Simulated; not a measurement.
# Ir2Ge2O6, revPBE0: a self-consistent calculation at fixed positions

Program: an electronic-structure code (development build), plane waves with its own PAW datasets. The cell is a known structure type with other elements put in, at an estimated volume. It was generated, and needn't be a real material.

## Input

Lengths are in Å, energies in eV and positions fractional. Keys for the starting density, mixing and convergence are left out.

```yaml
crystal:
  lattice:
    - [5.029462, 0.0, 0.0]
    - [-2.514731, 4.355648, 0.0]
    - [-2.514731, 1.451883, 4.78863]
  atoms:
    - { symbol: Ir, position: [0.36388, 0.63612, 0.09164] }
    - { symbol: Ir, position: [0.63612, 0.36388, 0.90836] }
    - { symbol: Ge, position: [0.15687, 0.84313, 0.47061] }
    - { symbol: Ge, position: [0.84313, 0.15687, 0.52939] }
    - { symbol: O, position: [0.5599, 0.796, 0.7221] }
    - { symbol: O, position: [0.204, 0.0418, 0.7221] }
    - { symbol: O, position: [0.9582, 0.4401, 0.7221] }
    - { symbol: O, position: [0.4401, 0.204, 0.2779] }
    - { symbol: O, position: [0.796, 0.9582, 0.2779] }
    - { symbol: O, position: [0.0418, 0.5599, 0.2779] }
kpoints:
  mp_grid: { grid: [3, 3, 2], shift: [0, 0, 0] }
magnetization:
  spin_polarized: false
scf:
  occupations: { method: fermi_dirac, width: 0.0587 }
hamiltonian:
  pseudopotentials: { kind: paw }
  xc: revpbe0
basis:
  ecutwfc: 420
```

## Result

The hybrid ran on the mesh above. Its free energy and density were then corrected to a 4×4×4 mesh, by adding the change that a revPBE run showed between the two meshes.

- Free energy: -35879.7083 eV per cell, -3587.9708 eV per atom (its zero depends on the PAW datasets)
- Valence electrons: 98
- k-points at the start of the run: 10
- Spin: not polarised

Electrons near each atom are the smooth valence density's integral over a sphere (radii in Å: Ir 1.40, Ge 1.40, O 0.95). The spheres may overlap, only waves up to 11 Å⁻¹ are summed, and the values aren't ionic charges.

| Atom | Electrons |
|---|---|
| Ir 1 | 15.82 |
| Ir 2 | 15.82 |
| Ge 3 | 14.37 |
| Ge 4 | 14.37 |
| O 5 | 5.80 |
| O 6 | 5.80 |
| O 7 | 5.80 |
| O 8 | 5.80 |
| O 9 | 5.80 |
| O 10 | 5.80 |

Long-wave Fourier components of the smooth valence density, as its integral over the cell times exp(-iG·r), in electrons:

| h k l | d, Å | Re | Im |
|---|---|---|---|
| 0 0 1 | 4.789 | -5.77 | 0.00 |
| 0 1 0 | 4.168 | -1.07 | 0.00 |
| 1 0 0 | 4.168 | -1.10 | 0.00 |
| 1 -1 -1 | 4.168 | -1.09 | 0.00 |
| 1 0 -1 | 3.724 | -15.2 | 0.00 |
| 1 -1 0 | 3.724 | -15.2 | 0.00 |
| 0 1 1 | 3.724 | -15.2 | 0.00 |
| 0 1 -1 | 2.771 | -27.9 | 0.00 |
| 1 0 1 | 2.771 | -27.9 | 0.00 |
| 1 -1 -2 | 2.771 | -27.9 | 0.00 |
| 1 1 0 | 2.515 | 22.7 | 0.00 |
| 2 -1 -1 | 2.515 | 22.7 | 0.00 |
| 1 -2 -1 | 2.515 | 22.7 | 0.00 |
| 0 1 2 | 2.398 | 8.67 | 0.00 |

This state isn't known to be the ground state.
